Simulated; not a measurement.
# Sb2Cd2Br2S4, r2SCAN: a self-consistent calculation at fixed positions

Program: an electronic-structure code (development build), plane waves with its own PAW datasets. The cell is a slab in vacuum. It was generated, and needn't be a real material.

## Input

Lengths are in Å, energies in eV and positions fractional. Keys for the starting density, mixing and convergence are left out.

```yaml
crystal:
  lattice:
    - [8.511545, 0.0, 0.0]
    - [-0.135317, -9.411279, 0.0]
    - [0.0, 0.0, 13.265673]
  atoms:
    - { symbol: Sb, position: [0.548532, 0.292331, 0.092229] }
    - { symbol: Sb, position: [0.762635, 0.691766, 0.127213] }
    - { symbol: Cd, position: [0.162555, 0.017609, 0.113436] }
    - { symbol: Cd, position: [0.152838, 0.515712, 0.09897] }
    - { symbol: Br, position: [0.428577, 0.905442, 0.116013] }
    - { symbol: Br, position: [0.845869, 0.06771, 0.075194] }
    - { symbol: S, position: [0.443687, 0.553328, 0.126706] }
    - { symbol: S, position: [0.831143, 0.44487, 0.084529] }
    - { symbol: S, position: [0.24083, 0.267483, 0.055512] }
    - { symbol: S, position: [0.042486, 0.731328, 0.16908] }
kpoints:
  mp_grid: { grid: [2, 2, 1], shift: [0.5, 0.5, 0.0] }
magnetization:
  spin_polarized: false
scf:
  occupations: { method: fermi_dirac, width: 0.0616 }
  lower_state_search: "off"
hamiltonian:
  pseudopotentials: { kind: paw }
  xc: r2scan
basis:
  ecutwfc: 500
```

## Result

- Free energy: -38745.1704 eV per cell, -3874.5170 eV per atom (its zero depends on the PAW datasets)
- Energy extrapolated to zero smearing: -38745.1689 eV per cell
- Valence electrons: 108
- k-points at the start of the run: 2
- Spin: not polarised

Electrons near each atom are the smooth valence density's integral over a sphere (radii in Å: Sb 1.40, Cd 1.40, Br 1.40, S 1.32). The spheres may overlap, only waves up to 11 Å⁻¹ are summed, and the values aren't ionic charges.

| Atom | Electrons |
|---|---|
| Sb 1 | 12.73 |
| Sb 2 | 12.86 |
| Cd 3 | 18.58 |
| Cd 4 | 18.70 |
| Br 5 | 6.09 |
| Br 6 | 6.03 |
| S 7 | 5.18 |
| S 8 | 5.21 |
| S 9 | 5.25 |
| S 10 | 5.29 |

Long-wave Fourier components of the smooth valence density, as the integral over the cell of the density times exp(-iG·r), in electrons:

| h k l | d, Å | Re | Im |
|---|---|---|---|
| 0 0 1 | 13.266 | 80.9 | -63.9 |
| 0 1 0 | 9.411 | -9.10 | 0.23 |
| 1 0 0 | 8.511 | 9.56 | -15.2 |
| 0 1 1 | 7.676 | -1.16 | 0.37 |
| 0 1 -1 | 7.676 | -13.1 | -9.69 |
| 1 0 1 | 7.163 | -2.37 | -18.3 |
| 1 0 -1 | 7.163 | 15.3 | -5.54 |
| 0 0 2 | 6.633 | 21.0 | -87.8 |
| 1 -1 0 | 6.358 | 8.79 | -16.0 |
| 1 1 0 | 6.268 | -4.50 | 4.86 |
| 1 -1 1 | 5.734 | -5.70 | -15.8 |
| 1 -1 -1 | 5.734 | 18.1 | -4.45 |
| 1 1 1 | 5.667 | -1.55 | 6.67 |
| 1 1 -1 | 5.667 | -5.27 | 1.52 |

This state isn't known to be the ground state.
